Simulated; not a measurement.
# S2GdK, a composed functional: a self-consistent calculation at fixed positions

Program: an electronic-structure code (development build), plane waves with its own PAW datasets. The cell matches entry 2105801 of the Crystallography Open Database, at 1.007 times its volume per atom.

## Input

Lengths are in Å, energies in eV and positions fractional. Keys for the starting density, mixing and convergence are left out.

```yaml
crystal:
  lattice:
    - [2.04046535, 1.17806241, 7.31723954]
    - [-2.04046535, 1.17806241, 7.31723954]
    - [0.0, -2.35612481, 7.31723954]
  atoms:
    - { symbol: S, position: [0.23501, 0.23501, 0.23501], spin: 0.0 }
    - { symbol: S, position: [0.76499, 0.76499, 0.76499], spin: 0.0 }
    - { symbol: Gd, position: [0.5, 0.5, 0.5], spin: 7.0 }
    - { symbol: K, position: [0.0, 0.0, 0.0], spin: 0.0 }
kpoints:
  mp_grid: { grid: [3, 3, 3], shift: [0, 0, 0] }
magnetization:
  spin_polarized: true
scf:
  occupations: { method: fermi_dirac, width: 0.0117 }
hamiltonian:
  pseudopotentials: { kind: paw }
  xc:
    exchange: pbe
    correlation: pbe
    exx: { coeff: 0.475, omega: 0.12 }
basis:
  ecutwfc: 420
```

## Result

The hybrid ran on the mesh above. Its free energy and density were then corrected to a 5×5×5 mesh, by adding the change that a PBE run showed between the two meshes.

- Free energy: -12691.8665 eV per cell, -3172.9666 eV per atom (its zero depends on the PAW datasets)
- Valence electrons: 39
- k-points at the start of the run: 6
- Spin: collinear
- Total spin moment of the cell: about 7.0 μB

Electrons near each atom are the smooth valence density's integral over a sphere (radii in Å: S 1.32, Gd 1.40, K 1.40). The spheres may overlap, only waves up to 11 Å⁻¹ are summed, and the values aren't ionic charges. The spin moments are the program's own, from other spheres that don't overlap.

| Atom | Electrons | Spin moment, μB |
|---|---|---|
| S 1 | 5.44 | -0.03 |
| S 2 | 5.44 | -0.03 |
| Gd 3 | 15.53 | 7.01 |
| K 4 | 7.85 | 0.00 |

Long-wave Fourier components of the smooth valence density, as its integral over the cell times exp(-iG·r), in electrons:

| h k l | d, Å | Re | Im |
|---|---|---|---|
| 1 1 1 | 7.317 | -11.0 | 0.00 |
| 2 2 2 | 3.659 | 11.7 | 0.00 |
| 0 0 1 | 3.489 | -5.18 | 0.00 |
| 0 1 0 | 3.489 | -5.18 | 0.00 |
| 1 0 0 | 3.489 | -5.18 | 0.00 |
| 1 1 0 | 3.364 | 10.5 | 0.00 |
| 0 1 1 | 3.364 | 10.5 | 0.00 |
| 1 0 1 | 3.364 | 10.5 | 0.00 |
| 1 1 2 | 2.971 | 20.3 | 0.00 |
| 1 2 1 | 2.971 | 20.3 | 0.00 |
| 2 1 1 | 2.971 | 20.3 | 0.00 |
| 1 2 2 | 2.753 | -2.86 | 0.00 |
| 2 2 1 | 2.753 | -2.86 | 0.00 |
| 2 1 2 | 2.753 | -2.86 | 0.00 |

This state isn't known to be the ground state.
